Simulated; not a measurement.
# RbHgF3Be5Au, a composed functional: a self-consistent calculation at fixed positions

Program: an electronic-structure code (development build), plane waves with its own PAW datasets. The cell is a stack of two films. It was generated, and needn't be a real material.

## Input

Lengths are in Å, energies in eV and positions fractional. Keys for the starting density, mixing and convergence are left out.

```yaml
crystal:
  lattice:
    - [4.525055, 0.051892, 0.065759]
    - [0.051892, 4.470553, -0.028838]
    - [0.125903, -0.055214, 8.415682]
  atoms:
    - { symbol: Rb, position: [0.479399, 0.012636, 0.162967] }
    - { symbol: Hg, position: [0.908164, 0.529318, 0.435405] }
    - { symbol: F, position: [0.942728, 0.479351, 0.1073] }
    - { symbol: F, position: [0.492573, 0.533095, 0.426642] }
    - { symbol: F, position: [0.902325, 0.933875, 0.443137] }
    - { symbol: Be, position: [0.804138, 0.615555, 0.754646] }
    - { symbol: Be, position: [0.135269, 0.859687, 0.90055] }
    - { symbol: Be, position: [0.335346, 0.610002, 0.780222] }
    - { symbol: Be, position: [0.088138, 0.337644, 0.919479] }
    - { symbol: Au, position: [0.074532, 0.094231, 0.653253] }
    - { symbol: Be, position: [0.589519, 0.093743, 0.824853] }
kpoints:
  mp_grid: { grid: [4, 4, 2], shift: [0.5, 0.0, 0.0] }
magnetization:
  spin_polarized: false
scf:
  occupations: { method: fermi_dirac, width: 0.0157 }
  lower_state_search: "off"
hamiltonian:
  pseudopotentials: { kind: paw }
  xc: { exchange: r2scan, correlation: pbe }
basis:
  ecutwfc: 500
```

## Result

- Free energy: -33154.8273 eV per cell, -3014.0752 eV per atom (its zero depends on the PAW datasets)
- Energy extrapolated to zero smearing: -33154.8245 eV per cell
- Valence electrons: 79
- k-points at the start of the run: 16
- Spin: not polarised

Electrons near each atom are the smooth valence density's integral over a sphere (radii in Å: Rb 1.40, Hg 1.40, F 0.96, Be 1.31, Au 1.40). The spheres may overlap, only waves up to 11 Å⁻¹ are summed, and the values aren't ionic charges.

| Atom | Electrons |
|---|---|
| Rb 1 | 7.50 |
| Hg 2 | 19.22 |
| F 3 | 6.71 |
| F 4 | 6.80 |
| F 5 | 6.93 |
| Be 6 | 1.79 |
| Be 7 | 2.20 |
| Be 8 | 2.14 |
| Be 9 | 2.19 |
| Au 10 | 17.98 |
| Be 11 | 1.59 |

Long-wave Fourier components of the smooth valence density, as its integral over the cell times exp(-iG·r), in electrons:

| h k l | d, Å | Re | Im |
|---|---|---|---|
| 0 0 1 | 8.412 | -26.3 | -2.41 |
| 1 0 0 | 4.523 | 26.0 | 5.68 |
| 0 1 0 | 4.469 | -4.48 | -2.22 |
| 0 0 2 | 4.206 | 10.9 | -1.33 |
| 1 0 1 | 4.034 | -4.98 | 0.96 |
| 0 1 -1 | 3.969 | -1.91 | -17.1 |
| 1 0 -1 | 3.935 | -26.0 | -13.9 |
| 0 1 1 | 3.925 | 12.5 | 12.3 |
| 1 1 0 | 3.217 | -7.17 | -14.7 |
| 1 -1 0 | 3.143 | 3.19 | -6.91 |
| 1 0 2 | 3.127 | -2.32 | 4.35 |
| 0 1 -2 | 3.084 | -2.87 | 23.1 |
| 0 1 2 | 3.043 | -25.4 | -11.8 |
| 1 0 -2 | 3.035 | 16.9 | 13.7 |

This state isn't known to be the ground state.
